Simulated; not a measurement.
# Ge2O8Cd2Li4, a composed functional: a self-consistent calculation at fixed positions

Program: an electronic-structure code (development build), plane waves with its own PAW datasets. The cell is a known structure type with other elements put in, at an estimated volume, with no exact symmetry. It was generated, and needn't be a real material.

## Input

Lengths are in Å, energies in eV and positions fractional. Keys for the starting density, mixing and convergence are left out.

```yaml
crystal:
  lattice:
    - [6.58535585, -0.04571621, 0.08673202]
    - [-0.03766026, 5.29896306, -0.00982599]
    - [0.06700885, -0.00921525, 4.99973081]
  atoms:
    - { symbol: Ge, position: [0.506437, 0.211802, 0.003386] }
    - { symbol: Ge, position: [0.017527, 0.803359, 0.528575] }
    - { symbol: O, position: [0.49603, 0.22295, 0.361726] }
    - { symbol: O, position: [0.01014, 0.79813, 0.8781] }
    - { symbol: O, position: [0.319677, 0.334612, 0.897589] }
    - { symbol: O, position: [0.222248, 0.677955, 0.392924] }
    - { symbol: O, position: [0.705177, 0.303672, 0.892001] }
    - { symbol: O, position: [0.792023, 0.669147, 0.36358] }
    - { symbol: Cd, position: [0.029677, 0.165613, 0.015273] }
    - { symbol: Cd, position: [0.521426, 0.835908, 0.510424] }
    - { symbol: Li, position: [0.259271, 0.366495, 0.519102] }
    - { symbol: Li, position: [0.217172, 0.671024, 0.03315] }
    - { symbol: Li, position: [0.714649, 0.325251, 0.485063] }
    - { symbol: Li, position: [0.77541, 0.681443, 0.052379] }
    - { symbol: O, position: [0.983365, 0.175096, 0.438475] }
    - { symbol: O, position: [0.507509, 0.837926, 0.902932] }
kpoints:
  mp_grid: { grid: [3, 4, 4], shift: [0.0, 0.0, 0.5] }
magnetization:
  spin_polarized: false
scf:
  occupations: { method: fermi_dirac }
  lower_state_search: "off"
hamiltonian:
  pseudopotentials: { kind: paw }
  xc: { exchange: { rpw86: 0.22, b88: 0.78 }, correlation: lyp }
basis:
  ecutwfc: 420
```

## Result

- Free energy: -30559.2178 eV per cell, -1909.9511 eV per atom (its zero depends on the PAW datasets)
- Energy extrapolated to zero smearing: -30559.2178 eV per cell
- Valence electrons: 128
- k-points at the start of the run: 24
- Spin: not polarised

Electrons near each atom are the smooth valence density's integral over a sphere (radii in Å: Ge 1.40, O 0.95, Cd 1.40, Li 1.40). The spheres may overlap, only waves up to 11 Å⁻¹ are summed, and the values aren't ionic charges.

| Atom | Electrons |
|---|---|
| Ge 1 | 16.71 |
| Ge 2 | 14.72 |
| O 3 | 5.81 |
| O 4 | 5.84 |
| O 5 | 6.04 |
| O 6 | 5.90 |
| O 7 | 6.04 |
| O 8 | 5.78 |
| Cd 9 | 18.91 |
| Cd 10 | 19.09 |
| Li 11 | 4.03 |
| Li 12 | 4.31 |
| Li 13 | 4.41 |
| Li 14 | 4.80 |
| O 15 | 5.63 |
| O 16 | 5.70 |

Long-wave Fourier components of the smooth valence density, as the integral over the cell of the density times exp(-iG·r), in electrons:

| h k l | d, Å | Re | Im |
|---|---|---|---|
| 1 0 0 | 6.583 | -1.71 | -1.18 |
| 0 1 0 | 5.299 | 17.6 | -0.66 |
| 0 0 1 | 4.998 | 0.61 | -0.02 |
| 1 -1 0 | 4.156 | 2.77 | -0.92 |
| 1 1 0 | 4.100 | 0.32 | 2.36 |
| 1 0 1 | 4.033 | 5.24 | -4.74 |
| 1 0 -1 | 3.931 | 3.19 | -1.25 |
| 0 1 -1 | 3.642 | 2.64 | -40.1 |
| 0 1 1 | 3.630 | -2.53 | -35.2 |
| 2 0 0 | 3.292 | 42.2 | -10.6 |
| 1 -1 1 | 3.227 | 9.23 | -5.00 |
| 1 1 1 | 3.192 | 3.17 | 2.30 |
| 1 -1 -1 | 3.166 | 9.50 | -3.82 |
| 1 1 -1 | 3.148 | 7.27 | -0.95 |

This state isn't known to be the ground state.
